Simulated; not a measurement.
# Cu4Sb2, a composed functional: a self-consistent calculation at fixed positions

Program: an electronic-structure code (development build), plane waves with its own PAW datasets. The cell matches entry 9008317 of the Crystallography Open Database, at 1.037 times its volume per atom.

## Input

Lengths are in Å, energies in eV and positions fractional. Keys for the starting density, mixing and convergence are left out.

```yaml
crystal:
  lattice:
    - [4.04966086, 0.0, 0.0]
    - [0.0, 4.04966086, 0.0]
    - [0.0, 0.0, 6.17915932]
  atoms:
    - { symbol: Cu, position: [0.0, 0.0, 0.0] }
    - { symbol: Cu, position: [0.5, 0.5, 0.0] }
    - { symbol: Sb, position: [0.5, 0.0, 0.7] }
    - { symbol: Sb, position: [0.0, 0.5, 0.3] }
    - { symbol: Cu, position: [0.5, 0.0, 0.27] }
    - { symbol: Cu, position: [0.0, 0.5, 0.73] }
kpoints:
  mp_grid: { grid: [5, 5, 3], shift: [0.0, 0.0, 0.0] }
magnetization:
  spin_polarized: false
scf:
  occupations: { method: fermi_dirac }
  lower_state_search: "off"
hamiltonian:
  pseudopotentials: { kind: paw }
  xc: { exchange: b88, correlation: vwn5 }
basis:
  ecutwfc: 420
```

## Result

- Free energy: -39791.1417 eV per cell, -6631.8569 eV per atom (its zero depends on the PAW datasets)
- Energy extrapolated to zero smearing: -39791.1118 eV per cell
- Valence electrons: 106
- k-points at the start of the run: 12
- Spin: not polarised

Electrons near each atom are the smooth valence density's integral over a sphere (radii in Å: Cu 1.40, Sb 1.40). The spheres may overlap, only waves up to 11 Å⁻¹ are summed, and the values aren't ionic charges.

| Atom | Electrons |
|---|---|
| Cu 1 | 18.57 |
| Cu 2 | 18.57 |
| Sb 3 | 13.14 |
| Sb 4 | 13.14 |
| Cu 5 | 18.56 |
| Cu 6 | 18.56 |

Long-wave Fourier components of the smooth valence density, as its integral over the cell times exp(-iG·r), in electrons:

| h k l | d, Å | Re | Im |
|---|---|---|---|
| 0 0 1 | 6.179 | 23.0 | 0.00 |
| 0 1 1 | 3.387 | 0.00 | -11.9 |
| 0 1 -1 | 3.387 | 0.00 | 11.9 |
| 1 0 1 | 3.387 | 0.00 | 11.9 |
| 1 0 -1 | 3.387 | 0.00 | -11.9 |
| 0 0 2 | 3.090 | -13.8 | 0.00 |
| 1 1 0 | 2.864 | -17.1 | 0.00 |
| 1 -1 0 | 2.864 | -17.1 | 0.00 |
| 1 1 1 | 2.598 | 35.4 | 0.00 |
| 1 1 -1 | 2.598 | 35.4 | 0.00 |
| 1 -1 1 | 2.598 | 35.4 | 0.00 |
| 1 -1 -1 | 2.598 | 35.4 | 0.00 |
| 0 1 2 | 2.456 | 0.00 | -2.13 |
| 0 1 -2 | 2.456 | 0.00 | 2.13 |

This state isn't known to be the ground state.
